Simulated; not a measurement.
# CdNiO3, HSE06: a self-consistent calculation at fixed positions

Program: an electronic-structure code (development build), plane waves with its own PAW datasets. The cell is a known structure type with other elements put in, at an estimated volume. It was generated, and needn't be a real material.

## Input

Lengths are in Å, energies in eV and positions fractional. Keys for the starting density, mixing and convergence are left out.

```yaml
crystal:
  lattice:
    - [3.710687, 0.0, 0.0]
    - [0.0, 3.710687, 0.0]
    - [0.0, 0.0, 3.710687]
  atoms:
    - { symbol: Cd, position: [0.0, 0.0, 0.0] }
    - { symbol: Ni, position: [0.5, 0.5, 0.5], spin: 2.0 }
    - { symbol: O, position: [0.0, 0.0, 0.5] }
    - { symbol: O, position: [0.5, 0.0, 0.0] }
    - { symbol: O, position: [0.0, 0.5, 0.0] }
kpoints:
  mp_grid: { grid: [3, 3, 3], shift: [0, 0, 0] }
magnetization:
  spin_polarized: true
scf:
  occupations: { method: cold, width: 0.2054 }
hamiltonian:
  pseudopotentials: { kind: paw }
  xc: hse06
basis:
  ecutwfc: 420
```

## Result

The hybrid ran on the mesh above. Its free energy and density were then corrected to a 5×5×5 mesh, by adding the change that a PBE run showed between the two meshes.

- Free energy: -15785.5933 eV per cell, -3157.1187 eV per atom (its zero depends on the PAW datasets)
- Valence electrons: 56
- Spin: collinear
- Total spin moment of the cell: about 2.1 μB

Electrons near each atom are the smooth valence density's integral over a sphere (radii in Å: Cd 1.40, Ni 1.38, O 0.95). The spheres may overlap, only waves up to 11 Å⁻¹ are summed, and the values aren't ionic charges. The spin moments are the program's own, from other spheres that don't overlap.

| Atom | Electrons | Spin moment, μB |
|---|---|---|
| Cd 1 | 21.01 | 0.00 |
| Ni 2 | 16.50 | 1.79 |
| O 3 | 5.80 | 0.06 |
| O 4 | 5.82 | 0.03 |
| O 5 | 5.82 | 0.03 |

Long-wave Fourier components of the smooth valence density, as its integral over the cell times exp(-iG·r), in electrons:

| h k l | d, Å | Re | Im |
|---|---|---|---|
| 0 0 1 | 3.711 | 5.54 | 0.00 |
| 0 1 0 | 3.711 | 5.51 | 0.00 |
| 1 0 0 | 3.711 | 5.51 | 0.00 |
| 0 1 1 | 2.624 | 20.4 | 0.00 |
| 0 1 -1 | 2.624 | 20.4 | 0.00 |
| 1 0 1 | 2.624 | 20.4 | 0.00 |
| 1 0 -1 | 2.624 | 20.4 | 0.00 |
| 1 1 0 | 2.624 | 20.4 | 0.00 |
| 1 -1 0 | 2.624 | 20.4 | 0.00 |
| 1 1 1 | 2.142 | -11.0 | 0.00 |
| 1 1 -1 | 2.142 | -11.0 | 0.00 |
| 1 -1 1 | 2.142 | -11.0 | 0.00 |
| 1 -1 -1 | 2.142 | -11.0 | 0.00 |
| 0 0 2 | 1.855 | 26.4 | 0.00 |

This state isn't known to be the ground state.
